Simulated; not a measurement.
# Zr2Pd2, r2SCAN +U: a self-consistent calculation at fixed positions

Program: an electronic-structure code (development build), plane waves with its own PAW datasets. The cell is a crystal's, with a point defect. It was generated, and needn't be a real material.

## Input

Lengths are in Å, energies in eV and positions fractional. Keys for the starting density, mixing and convergence are left out.

```yaml
crystal:
  lattice:
    - [6.89063, 0.015658, 0.180133]
    - [0.007829, 3.311086, 0.027977]
    - [0.090067, 0.027977, 3.446771]
  atoms:
    - { symbol: Zr, position: [0.232522, 0.526801, 0.513518] }
    - { symbol: Pd, position: [0.765297, 0.55051, 0.468609] }
    - { symbol: Pd, position: [0.010382, 0.996069, 0.006297] }
    - { symbol: Zr, position: [0.494996, 0.98983, 0.0381] }
kpoints:
  mp_grid: { grid: [3, 5, 5], shift: [0.0, 0.5, 0.5] }
magnetization:
  spin_polarized: false
scf:
  occupations: { method: fermi_dirac }
  lower_state_search: "off"
hamiltonian:
  pseudopotentials: { kind: paw }
  xc: r2scan
  hubbard:
    projectors: all-electron-ortho-atomic
    sites: [{ species: Pd, l: d, u_eff: 2.5 }]
basis:
  ecutwfc: 500
```

## Result

- Free energy: -22361.7212 eV per cell, -5590.4303 eV per atom (its zero depends on the PAW datasets)
- Energy extrapolated to zero smearing: -22361.6855 eV per cell
- Valence electrons: 60
- k-points at the start of the run: 38
- Spin: not polarised

Electrons near each atom are the smooth valence density's integral over a sphere (radii in Å: Zr 1.40, Pd 1.40). The spheres may overlap, only waves up to 11 Å⁻¹ are summed, and the values aren't ionic charges.

| Atom | Electrons |
|---|---|
| Zr 1 | 10.09 |
| Pd 2 | 17.28 |
| Pd 3 | 17.38 |
| Zr 4 | 10.00 |

Eigenvalues of the Hubbard occupation matrices (for one spin):

- Pd 2 4d: 0.94 0.95 0.96 0.96 0.96
- Pd 3 4d: 0.93 0.94 0.95 0.95 0.95

Long-wave Fourier components of the smooth valence density, as the integral over the cell of the density times exp(-iG·r), in electrons:

| h k l | d, Å | Re | Im |
|---|---|---|---|
| 1 0 0 | 6.883 | 8.89 | 4.79 |
| 0 0 1 | 3.443 | 0.04 | -4.09 |
| 2 0 0 | 3.442 | 0.21 | -0.19 |
| 0 1 0 | 3.311 | 0.68 | 5.77 |
| 1 0 1 | 3.146 | 7.16 | -5.95 |
| 1 0 -1 | 3.017 | 1.61 | -7.45 |
| 1 1 0 | 2.988 | 1.56 | -5.98 |
| 1 -1 0 | 2.979 | 6.82 | -6.70 |
| 2 0 1 | 2.500 | 28.8 | -1.82 |
| 0 1 1 | 2.406 | 27.3 | -3.11 |
| 2 1 0 | 2.391 | 26.2 | -4.83 |
| 2 -1 0 | 2.381 | 26.8 | 1.32 |
| 2 0 -1 | 2.373 | 26.0 | -1.86 |
| 0 1 -1 | 2.367 | 25.6 | -3.09 |

This state isn't known to be the ground state.
